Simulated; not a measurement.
# Nb2S2C, a composed functional: a self-consistent calculation at fixed positions

Program: an electronic-structure code (development build), plane waves with its own PAW datasets. The cell is strained, with displaced atoms. It was generated, and needn't be a real material.

## Input

Lengths are in Å, energies in eV and positions fractional. Keys for the starting density, mixing and convergence are left out.

```yaml
crystal:
  lattice:
    - [1.668718, 2.843078, 0.0535]
    - [-1.619101, 2.814432, 0.017872]
    - [0.075833, -1.779001, 8.463808]
  atoms:
    - { symbol: Nb, position: [0.325641, 0.367753, 0.100532], spin: 1.0 }
    - { symbol: Nb, position: [0.601654, 0.657247, 0.869988], spin: 1.0 }
    - { symbol: S, position: [0.209775, 0.257577, 0.685255] }
    - { symbol: S, position: [0.792267, 0.747214, 0.312888] }
    - { symbol: C, position: [0.979712, 0.95124, 0.979978] }
kpoints:
  mp_grid: { grid: [4, 4, 1], shift: [0, 0, 0] }
magnetization:
  spin_polarized: true
scf:
  occupations: { method: fermi_dirac }
hamiltonian:
  pseudopotentials: { kind: paw }
  xc:
    exchange: hjs_pbesol
    correlation: pbesol
    exx: { coeff: 0.203, omega: 0.291 }
basis:
  ecutwfc: 420
```

## Result

The hybrid ran on the mesh above. Its free energy and density were then corrected to a 6×6×2 mesh, by adding the change that a PBEsol run showed between the two meshes.

- Free energy: -11049.3935 eV per cell, -2209.8787 eV per atom (its zero depends on the PAW datasets)
- Valence electrons: 42
- k-points at the start of the run: 10
- Spin: collinear, with every site's spin moment under 0.01 μB

Electrons near each atom are the smooth valence density's integral over a sphere (radii in Å: Nb 1.40, S 1.32, C 1.06). The spheres may overlap, only waves up to 11 Å⁻¹ are summed, and the values aren't ionic charges.

| Atom | Electrons |
|---|---|
| Nb 1 | 11.83 |
| Nb 2 | 12.11 |
| S 3 | 5.45 |
| S 4 | 5.23 |
| C 5 | 4.34 |

Long-wave Fourier components of the smooth valence density, as its integral over the cell times exp(-iG·r), in electrons:

| h k l | d, Å | Re | Im |
|---|---|---|---|
| 0 0 1 | 8.484 | 17.1 | 2.08 |
| 0 0 2 | 4.242 | -0.26 | 1.14 |
| 1 0 0 | 2.855 | -4.55 | -1.61 |
| 0 0 3 | 2.828 | -0.41 | -1.02 |
| 1 1 -1 | 2.803 | -7.10 | 0.12 |
| 0 1 0 | 2.802 | -5.66 | 1.30 |
| 1 1 0 | 2.775 | -4.93 | 0.63 |
| 1 0 -1 | 2.775 | -1.97 | 0.14 |
| 0 1 -1 | 2.758 | -1.13 | 0.40 |
| 1 0 1 | 2.642 | -5.61 | -3.09 |
| 0 1 1 | 2.573 | -5.58 | 0.71 |
| 1 1 -2 | 2.561 | -5.88 | 0.65 |
| 1 1 1 | 2.498 | 8.74 | 2.25 |
| 0 1 -2 | 2.474 | 11.6 | -1.87 |

This state isn't known to be the ground state.
